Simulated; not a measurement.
# P, a composed functional: a self-consistent calculation at fixed positions

Program: an electronic-structure code (development build), plane waves with its own PAW datasets. The system is an isolated atom, molecule or cluster in a periodic box.

## Input

Lengths are in Å, energies in eV and positions fractional. Keys for the starting density, mixing and convergence are left out.

```yaml
crystal:
  lattice:
    - [11.600858, 0.0, 0.0]
    - [0.0, 10.363363, 0.0]
    - [0.0, 0.0, 11.091291]
  atoms:
    - { symbol: P, position: [0.548013, 0.356547, 0.864345] }
kpoints:
  mp_grid: { grid: [1, 1, 1], shift: [0.0, 0.0, 0.0] }
magnetization:
  spin_polarized: false
scf:
  occupations: { method: methfessel_paxton, width: 0.2407 }
  lower_state_search: "off"
hamiltonian:
  pseudopotentials: { kind: paw }
  xc: { exchange: { pbe: 0.21, rpbe: 0.79 }, correlation: pbesol }
basis:
  ecutwfc: 420
```

## Result

- Free energy: -755.8981 eV per cell, -755.8981 eV per atom (its zero depends on the PAW datasets)
- Energy extrapolated to zero smearing: -755.8472 eV per cell
- Valence electrons: 5
- k-points at the start of the run: 1
- Spin: not polarised

Electrons near each atom are the smooth valence density's integral over a sphere (radii in Å: P 1.39). The spheres may overlap, only waves up to 11 Å⁻¹ are summed, and the values aren't ionic charges.

| Atom | Electrons |
|---|---|
| P 1 | 3.69 |

Long-wave Fourier components of the smooth valence density, as its integral over the cell times exp(-iG·r), in electrons:

| h k l | d, Å | Re | Im |
|---|---|---|---|
| 1 0 0 | 11.601 | -4.41 | 1.37 |
| 0 0 1 | 11.091 | 3.02 | 3.45 |
| 0 1 0 | 10.363 | -2.81 | -3.55 |
| 1 0 1 | 8.017 | -3.62 | -2.22 |
| 1 0 -1 | 8.017 | -1.72 | 3.88 |
| 1 1 0 | 7.729 | 3.46 | 2.37 |
| 1 -1 0 | 7.729 | 1.51 | -3.92 |
| 0 1 1 | 7.572 | 0.76 | -4.10 |
| 0 1 -1 | 7.572 | -4.16 | -0.20 |
| 1 1 1 | 6.341 | 0.46 | 3.83 |
| 1 1 -1 | 6.341 | 3.74 | -0.96 |
| 1 -1 1 | 6.341 | 3.63 | -1.33 |
| 1 -1 -1 | 6.341 | -1.80 | -3.41 |
| 2 0 0 | 5.800 | 3.03 | -2.09 |

This state isn't known to be the ground state.
